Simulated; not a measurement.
# Lu2Ag2O2, a composed functional: a self-consistent calculation at fixed positions

Program: an electronic-structure code (development build), plane waves with its own PAW datasets. The cell is a known structure type with other elements put in, at an estimated volume. It was generated, and needn't be a real material.

## Input

Lengths are in Å, energies in eV and positions fractional. Keys for the starting density, mixing and convergence are left out.

```yaml
crystal:
  lattice:
    - [3.411138, 0.0, 0.0]
    - [0.0, 3.411138, 0.0]
    - [0.0, 0.0, 8.123609]
  atoms:
    - { symbol: Lu, position: [0.75, 0.75, 0.38386] }
    - { symbol: Lu, position: [0.25, 0.25, 0.61614] }
    - { symbol: Ag, position: [0.25, 0.25, 0.17918] }
    - { symbol: Ag, position: [0.75, 0.75, 0.82082] }
    - { symbol: O, position: [0.75, 0.25, 0.5] }
    - { symbol: O, position: [0.25, 0.75, 0.5] }
kpoints:
  mp_grid: { grid: [5, 5, 3], shift: [0.5, 0.5, 0.5] }
magnetization:
  spin_polarized: false
scf:
  occupations: { method: gaussian, width: 0.015 }
  lower_state_search: "off"
hamiltonian:
  pseudopotentials: { kind: paw }
  xc: { exchange: { pbe: 0.55, rpw86: 0.45 }, correlation: lda }
basis:
  ecutwfc: 420
```

## Result

- Free energy: -46179.4524 eV per cell, -7696.5754 eV per atom (its zero depends on the PAW datasets)
- Energy extrapolated to zero smearing: -46179.4520 eV per cell
- Valence electrons: 100
- k-points at the start of the run: 12
- Spin: not polarised

Electrons near each atom are the smooth valence density's integral over a sphere (radii in Å: Lu 1.40, Ag 1.40, O 0.95). The spheres may overlap, only waves up to 11 Å⁻¹ are summed, and the values aren't ionic charges.

| Atom | Electrons |
|---|---|
| Lu 1 | 24.19 |
| Lu 2 | 24.19 |
| Ag 3 | 18.13 |
| Ag 4 | 18.13 |
| O 5 | 6.17 |
| O 6 | 6.17 |

Long-wave Fourier components of the smooth valence density, as its integral over the cell times exp(-iG·r), in electrons:

| h k l | d, Å | Re | Im |
|---|---|---|---|
| 0 0 1 | 8.124 | -31.1 | 0.00 |
| 0 0 2 | 4.062 | -4.24 | 0.00 |
| 0 0 3 | 2.708 | -12.4 | 0.00 |
| 0 1 2 | 2.612 | -49.1 | 0.00 |
| 0 1 -2 | 2.612 | 49.1 | 0.00 |
| 1 0 2 | 2.612 | -49.1 | 0.00 |
| 1 0 -2 | 2.612 | 49.1 | 0.00 |
| 1 1 0 | 2.412 | -42.9 | 0.00 |
| 1 -1 0 | 2.412 | 42.9 | 0.00 |
| 1 1 1 | 2.312 | 5.40 | 0.00 |
| 1 1 -1 | 2.312 | 5.40 | 0.00 |
| 1 -1 1 | 2.312 | -5.40 | 0.00 |
| 1 -1 -1 | 2.312 | -5.40 | 0.00 |
| 0 1 3 | 2.121 | 26.2 | 0.00 |

This state isn't known to be the ground state.
